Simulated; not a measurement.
# Tb3Mn3SiGa2, PBE: a self-consistent calculation at fixed positions

Program: an electronic-structure code (development build), plane waves with its own PAW datasets. The cell is strained, with displaced atoms. It was generated, and needn't be a real material.

## Input

Lengths are in Å, energies in eV and positions fractional. Keys for the starting density, mixing and convergence are left out.

```yaml
crystal:
  lattice:
    - [7.091371, 0.001445, 0.004201]
    - [-3.544434, 6.154161, -0.017008]
    - [0.002568, -0.010526, 4.329953]
  atoms:
    - { symbol: Tb, position: [0.552588, 0.982172, 0.483474] }
    - { symbol: Tb, position: [0.451591, 0.46286, 0.447668] }
    - { symbol: Tb, position: [0.03943, 0.581587, 0.408602] }
    - { symbol: Mn, position: [0.2305, 0.014725, 0.977312] }
    - { symbol: Mn, position: [0.77806, 0.796053, 0.951946] }
    - { symbol: Mn, position: [0.007752, 0.2537, 0.01911] }
    - { symbol: Si, position: [0.980653, 0.973722, 0.470214] }
    - { symbol: Ga, position: [0.347985, 0.644745, 0.980154] }
    - { symbol: Ga, position: [0.667204, 0.346773, 0.962766] }
kpoints:
  mp_grid: { grid: [3, 3, 4], shift: [0.5, 0.5, 0.5] }
magnetization:
  spin_polarized: false
scf:
  occupations: { method: fermi_dirac }
  lower_state_search: "off"
hamiltonian:
  pseudopotentials: { kind: paw }
  xc: pbe
basis:
  ecutwfc: 420
```

## Result

- Free energy: -49713.1907 eV per cell, -5523.6879 eV per atom (its zero depends on the PAW datasets)
- Energy extrapolated to zero smearing: -49711.8821 eV per cell
- Valence electrons: 132
- k-points at the start of the run: 18
- Spin: not polarised

Electrons near each atom are the smooth valence density's integral over a sphere (radii in Å: Tb 1.40, Mn 1.40, Si 1.40, Ga 1.40). The spheres may overlap, only waves up to 11 Å⁻¹ are summed, and the values aren't ionic charges.

| Atom | Electrons |
|---|---|
| Tb 1 | 16.87 |
| Tb 2 | 16.91 |
| Tb 3 | 16.94 |
| Mn 4 | 14.14 |
| Mn 5 | 14.30 |
| Mn 6 | 14.22 |
| Si 7 | 3.21 |
| Ga 8 | 12.30 |
| Ga 9 | 12.03 |

Long-wave Fourier components of the smooth valence density, as its integral over the cell times exp(-iG·r), in electrons:

| h k l | d, Å | Re | Im |
|---|---|---|---|
| 0 1 0 | 6.155 | -7.94 | 4.46 |
| 1 0 0 | 6.146 | -7.37 | -3.45 |
| 1 -1 0 | 6.144 | -3.04 | 6.30 |
| 0 0 1 | 4.330 | 15.1 | -6.79 |
| 1 1 0 | 3.552 | -0.39 | 0.96 |
| 1 -2 0 | 3.551 | 2.45 | -5.55 |
| 0 1 -1 | 3.550 | 10.5 | -15.6 |
| 2 -1 0 | 3.546 | -4.22 | 2.61 |
| 1 -1 1 | 3.545 | 17.5 | 4.66 |
| 1 0 -1 | 3.542 | 21.4 | 5.60 |
| 1 0 1 | 3.537 | 10.6 | -3.05 |
| 1 -1 -1 | 3.534 | 12.4 | -7.21 |
| 0 1 1 | 3.533 | 8.73 | 2.92 |
| 0 2 0 | 3.077 | 14.9 | 2.26 |

This state isn't known to be the ground state.
